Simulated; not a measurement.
# Fe4Ce2Si4, PBE: a self-consistent calculation at fixed positions

Program: an electronic-structure code (development build), plane waves with its own PAW datasets. The cell is a known structure type with other elements put in, at an estimated volume. It was generated, and needn't be a real material.

## Input

Lengths are in Å, energies in eV and positions fractional. Keys for the starting density, mixing and convergence are left out.

```yaml
crystal:
  lattice:
    - [4.12001987, 4.12001987, 0.0]
    - [-4.12001987, 4.12001987, 0.0]
    - [2.06000943, 2.06000943, -4.87876307]
  atoms:
    - { symbol: Fe, position: [0.0, 0.75, 0.5], spin: 4.0 }
    - { symbol: Fe, position: [0.5, 0.25, 0.5], spin: 4.0 }
    - { symbol: Fe, position: [0.0, 0.25, 0.5], spin: 4.0 }
    - { symbol: Fe, position: [0.5, 0.75, 0.5], spin: 4.0 }
    - { symbol: Ce, position: [0.0, 0.0, 0.0], spin: 1.0 }
    - { symbol: Ce, position: [0.5, 0.5, 0.0], spin: 1.0 }
    - { symbol: Si, position: [0.38, 0.0, 0.24] }
    - { symbol: Si, position: [0.88, 0.5, 0.24] }
    - { symbol: Si, position: [0.12, 0.5, 0.76] }
    - { symbol: Si, position: [0.62, 0.0, 0.76] }
kpoints:
  mp_grid: { grid: [4, 3, 4], shift: [0.0, 0.0, 0.0] }
magnetization:
  spin_polarized: true
scf:
  occupations: { method: tetrahedron }
hamiltonian:
  pseudopotentials: { kind: paw }
  xc: pbe
basis:
  ecutwfc: 420
```

## Result

- Free energy: -33621.8332 eV per cell, -3362.1833 eV per atom (its zero depends on the PAW datasets)
- Valence electrons: 104
- k-points at the start of the run: 26 (the crystal's symmetry wasn't imposed)
- Spin: collinear
- Total spin moment of the cell: about 0.0 μB

Electrons near each atom are the smooth valence density's integral over a sphere (radii in Å: Fe 1.40, Ce 1.40, Si 1.40). The spheres may overlap, only waves up to 11 Å⁻¹ are summed, and the values aren't ionic charges. The spin moments are the program's own, from other spheres that don't overlap.

| Atom | Electrons | Spin moment, μB |
|---|---|---|
| Fe 1 | 15.78 | 1.71 |
| Fe 2 | 15.78 | -1.71 |
| Fe 3 | 15.78 | 1.71 |
| Fe 4 | 15.78 | -1.71 |
| Ce 5 | 9.35 | -0.01 |
| Ce 6 | 9.35 | -0.01 |
| Si 7 | 3.71 | 0.00 |
| Si 8 | 3.71 | 0.00 |
| Si 9 | 3.71 | 0.00 |
| Si 10 | 3.71 | 0.00 |

Long-wave Fourier components of the smooth valence density, as its integral over the cell times exp(-iG·r), in electrons:

| h k l | d, Å | Re | Im |
|---|---|---|---|
| 0 0 1 | 4.879 | -39.0 | 0.00 |
| 1 1 0 | 3.796 | 7.38 | 0.00 |
| 1 -1 0 | 3.796 | 7.38 | 0.00 |
| 1 1 1 | 3.796 | 7.38 | 0.00 |
| 1 -1 1 | 3.796 | 7.38 | 0.00 |
| 0 2 0 | 2.913 | -32.5 | 0.00 |
| 2 0 1 | 2.913 | -32.5 | 0.00 |
| 1 1 -1 | 2.553 | 8.04 | 0.00 |
| 1 -1 -1 | 2.553 | 8.04 | 0.00 |
| 1 1 2 | 2.553 | 8.04 | 0.00 |
| 1 -1 2 | 2.553 | 8.04 | 0.00 |
| 2 0 0 | 2.501 | 46.8 | 0.00 |
| 0 2 1 | 2.501 | 46.8 | 0.00 |
| 0 2 -1 | 2.501 | 46.8 | 0.00 |

This state isn't known to be the ground state. An open f shell has many self-consistent states, and a run often ends in a higher one.
